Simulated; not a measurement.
# SrGaHSi, a composed functional: a self-consistent calculation at fixed positions

Program: an electronic-structure code (development build), plane waves with its own PAW datasets. The cell matches entry 4124020 of the Crystallography Open Database, at 1.000 times its volume per atom.

## Input

Lengths are in Å, energies in eV and positions fractional. Keys for the starting density, mixing and convergence are left out.

```yaml
crystal:
  lattice:
    - [2.093938, 3.626807, 0.0]
    - [-2.093938, 3.626807, 0.0]
    - [0.0, 0.0, 5.002234]
  atoms:
    - { symbol: Sr, position: [0.0, 0.0, 0.0] }
    - { symbol: Ga, position: [0.6667, 0.6666, 0.5494] }
    - { symbol: H, position: [0.6667, 0.6666, 0.9031] }
    - { symbol: Si, position: [0.3333, 0.3334, 0.4444] }
kpoints:
  mp_grid: { grid: [5, 5, 4], shift: [0.0, 0.0, 0.5] }
magnetization:
  spin_polarized: false
scf:
  occupations: { method: fermi_dirac }
  lower_state_search: "off"
hamiltonian:
  pseudopotentials: { kind: paw }
  xc: { exchange: { b88: 0.75, rpbe: 0.25 }, correlation: lda }
basis:
  ecutwfc: 420
```

## Result

- Free energy: -8096.0827 eV per cell, -2024.0207 eV per atom (its zero depends on the PAW datasets)
- Energy extrapolated to zero smearing: -8096.0823 eV per cell
- Valence electrons: 28
- k-points at the start of the run: 30
- Spin: not polarised

Electrons near each atom are the smooth valence density's integral over a sphere (radii in Å: Sr 1.40, Ga 1.40, H 0.66, Si 1.40). The spheres may overlap, only waves up to 11 Å⁻¹ are summed, and the values aren't ionic charges.

| Atom | Electrons |
|---|---|
| Sr 1 | 8.04 |
| Ga 2 | 12.28 |
| H 3 | 0.72 |
| Si 4 | 3.41 |

Long-wave Fourier components of the smooth valence density, as its integral over the cell times exp(-iG·r), in electrons:

| h k l | d, Å | Re | Im |
|---|---|---|---|
| 0 0 1 | 5.002 | -5.21 | 3.00 |
| 0 1 0 | 3.627 | -0.74 | 7.81 |
| 1 1 0 | 3.627 | -0.73 | -7.81 |
| 1 0 0 | 3.627 | -0.73 | 7.81 |
| 0 1 1 | 2.936 | 5.90 | -7.41 |
| 0 1 -1 | 2.936 | 12.1 | -4.64 |
| 1 0 1 | 2.936 | 5.89 | -7.41 |
| 1 0 -1 | 2.936 | 12.1 | -4.65 |
| 1 1 1 | 2.936 | 12.1 | 4.65 |
| 1 1 -1 | 2.936 | 5.89 | 7.41 |
| 0 0 2 | 2.501 | 10.9 | -3.83 |
| 1 2 0 | 2.094 | 10.4 | 0.00 |
| 1 -1 0 | 2.094 | 10.4 | 0.00 |
| 2 1 0 | 2.094 | 10.4 | 0.00 |

This state isn't known to be the ground state.
